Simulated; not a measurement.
# P5Nd5, a composed functional: a self-consistent calculation at fixed positions

Program: an electronic-structure code (development build), plane waves with its own PAW datasets. The cell is a slab in vacuum. It was generated, and needn't be a real material.

## Input

Lengths are in Å, energies in eV and positions fractional. Keys for the starting density, mixing and convergence are left out.

```yaml
crystal:
  lattice:
    - [3.931328, 0.0, 0.0]
    - [1.944304, -3.571141, 0.0]
    - [0.0, 0.0, 31.89393]
  atoms:
    - { symbol: P, position: [0.739138, 0.786867, 0.075522] }
    - { symbol: P, position: [0.13335, 0.10772, 0.178256] }
    - { symbol: P, position: [0.47449, 0.487837, 0.279598] }
    - { symbol: P, position: [0.820767, 0.861722, 0.384835] }
    - { symbol: P, position: [0.194508, 0.207616, 0.484679] }
    - { symbol: Nd, position: [0.1119, 0.092631, 0.025078] }
    - { symbol: Nd, position: [0.422119, 0.442529, 0.124223] }
    - { symbol: Nd, position: [0.812874, 0.80335, 0.229196] }
    - { symbol: Nd, position: [0.13907, 0.185314, 0.330871] }
    - { symbol: Nd, position: [0.495687, 0.529906, 0.43341] }
kpoints:
  mp_grid: { grid: [5, 5, 1], shift: [0.0, 0.0, 0.0] }
magnetization:
  spin_polarized: false
scf:
  occupations: { method: gaussian, width: 0.0461 }
  lower_state_search: "off"
hamiltonian:
  pseudopotentials: { kind: paw }
  xc:
    exchange: { pbe: { weight: 1.0, kappa: 0.524, mu: 0.2526 } }
    correlation: pbesol
basis:
  ecutwfc: 420
```

## Result

- Free energy: -40626.7365 eV per cell, -4062.6737 eV per atom (its zero depends on the PAW datasets)
- Energy extrapolated to zero smearing: -40626.6768 eV per cell
- Valence electrons: 95
- k-points at the start of the run: 13
- Spin: not polarised

Electrons near each atom are the smooth valence density's integral over a sphere (radii in Å: P 1.39, Nd 1.40). The spheres may overlap, only waves up to 11 Å⁻¹ are summed, and the values aren't ionic charges.

| Atom | Electrons |
|---|---|
| P 1 | 4.72 |
| P 2 | 4.63 |
| P 3 | 4.68 |
| P 4 | 4.65 |
| P 5 | 4.21 |
| Nd 6 | 11.57 |
| Nd 7 | 11.60 |
| Nd 8 | 11.61 |
| Nd 9 | 11.57 |
| Nd 10 | 11.61 |

Long-wave Fourier components of the smooth valence density, as the integral over the cell of the density times exp(-iG·r), in electrons:

| h k l | d, Å | Re | Im |
|---|---|---|---|
| 0 0 1 | 31.894 | 2.91 | -58.8 |
| 0 0 2 | 15.947 | 2.49 | -0.02 |
| 0 0 3 | 10.631 | 3.20 | -19.8 |
| 0 0 4 | 7.973 | 2.09 | -0.41 |
| 0 0 5 | 6.379 | 2.91 | -12.6 |
| 0 0 6 | 5.316 | 0.14 | 0.81 |
| 0 0 7 | 4.556 | 5.09 | -7.49 |
| 0 0 8 | 3.987 | 1.69 | 2.77 |
| 0 1 0 | 3.571 | -0.54 | -5.16 |
| 0 1 1 | 3.549 | 6.64 | 0.65 |
| 0 1 -1 | 3.549 | 7.56 | -1.92 |
| 0 0 9 | 3.544 | 18.9 | -8.97 |
| 0 1 2 | 3.485 | 1.36 | -5.51 |
| 0 1 -2 | 3.485 | -3.10 | -6.19 |

This state isn't known to be the ground state. Spin polarisation was switched off, and a magnetic state may lie much lower.
